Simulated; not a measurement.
# Cr5Ce, PBE: a self-consistent calculation at fixed positions

Program: an electronic-structure code (development build), plane waves with its own PAW datasets. The cell is a known structure type with other elements put in, at an estimated volume. It was generated, and needn't be a real material.

## Input

Lengths are in Å, energies in eV and positions fractional. Keys for the starting density, mixing and convergence are left out.

```yaml
crystal:
  lattice:
    - [5.17037034, 0.0, 0.0]
    - [-2.58518568, 4.47767208, 0.0]
    - [0.0, 0.0, 4.24349651]
  atoms:
    - { symbol: Cr, position: [0.5, 0.0, 0.5], spin: 3.0 }
    - { symbol: Cr, position: [0.5, 0.5, 0.5], spin: -3.0 }
    - { symbol: Cr, position: [0.0, 0.5, 0.5], spin: 3.0 }
    - { symbol: Ce, position: [0.0, 0.0, 0.0], spin: -1.0 }
    - { symbol: Cr, position: [0.3333, 0.6667, 0.0], spin: 3.0 }
    - { symbol: Cr, position: [0.6666, 0.3333, 0.0], spin: -3.0 }
kpoints:
  mp_grid: { grid: [4, 4, 4], shift: [0.0, 0.0, 0.0] }
magnetization:
  spin_polarized: true
scf:
  occupations: { method: fermi_dirac }
hamiltonian:
  pseudopotentials: { kind: paw }
  xc: pbe
basis:
  ecutwfc: 420
```

## Result

- Free energy: -23461.7988 eV per cell, -3910.2998 eV per atom (its zero depends on the PAW datasets)
- Energy extrapolated to zero smearing: -23461.6325 eV per cell
- Valence electrons: 82
- k-points at the start of the run: 30
- Spin: collinear
- Total spin moment of the cell: about 0.0 μB

Electrons near each atom are the smooth valence density's integral over a sphere (radii in Å: Cr 1.40, Ce 1.40). The spheres may overlap, only waves up to 11 Å⁻¹ are summed, and the values aren't ionic charges. The spin moments are the program's own, from other spheres that don't overlap.

| Atom | Electrons | Spin moment, μB |
|---|---|---|
| Cr 1 | 13.53 | 0.00 |
| Cr 2 | 13.53 | 0.00 |
| Cr 3 | 13.53 | 0.00 |
| Ce 4 | 9.39 | 0.00 |
| Cr 5 | 13.51 | 0.94 |
| Cr 6 | 13.51 | -0.94 |

Long-wave Fourier components of the smooth valence density, as its integral over the cell times exp(-iG·r), in electrons:

| h k l | d, Å | Re | Im |
|---|---|---|---|
| 1 -1 0 | 4.478 | -15.5 | 0.00 |
| 0 1 0 | 4.478 | -15.5 | 0.00 |
| 1 0 0 | 4.478 | -15.5 | 0.00 |
| 0 0 1 | 4.244 | -4.09 | 0.00 |
| 1 -1 1 | 3.080 | 4.74 | 0.00 |
| 1 -1 -1 | 3.080 | 4.74 | 0.00 |
| 0 1 1 | 3.080 | 4.74 | 0.00 |
| 0 1 -1 | 3.080 | 4.74 | 0.00 |
| 1 0 1 | 3.080 | 4.74 | 0.00 |
| 1 0 -1 | 3.080 | 4.74 | 0.00 |
| 1 -2 0 | 2.585 | 11.7 | 0.01 |
| 2 -1 0 | 2.585 | 11.7 | 0.01 |
| 1 1 0 | 2.585 | 11.8 | 0.01 |
| 2 -2 0 | 2.239 | 17.0 | 0.00 |

This state isn't known to be the ground state. An open f shell has many self-consistent states, and a run often ends in a higher one.
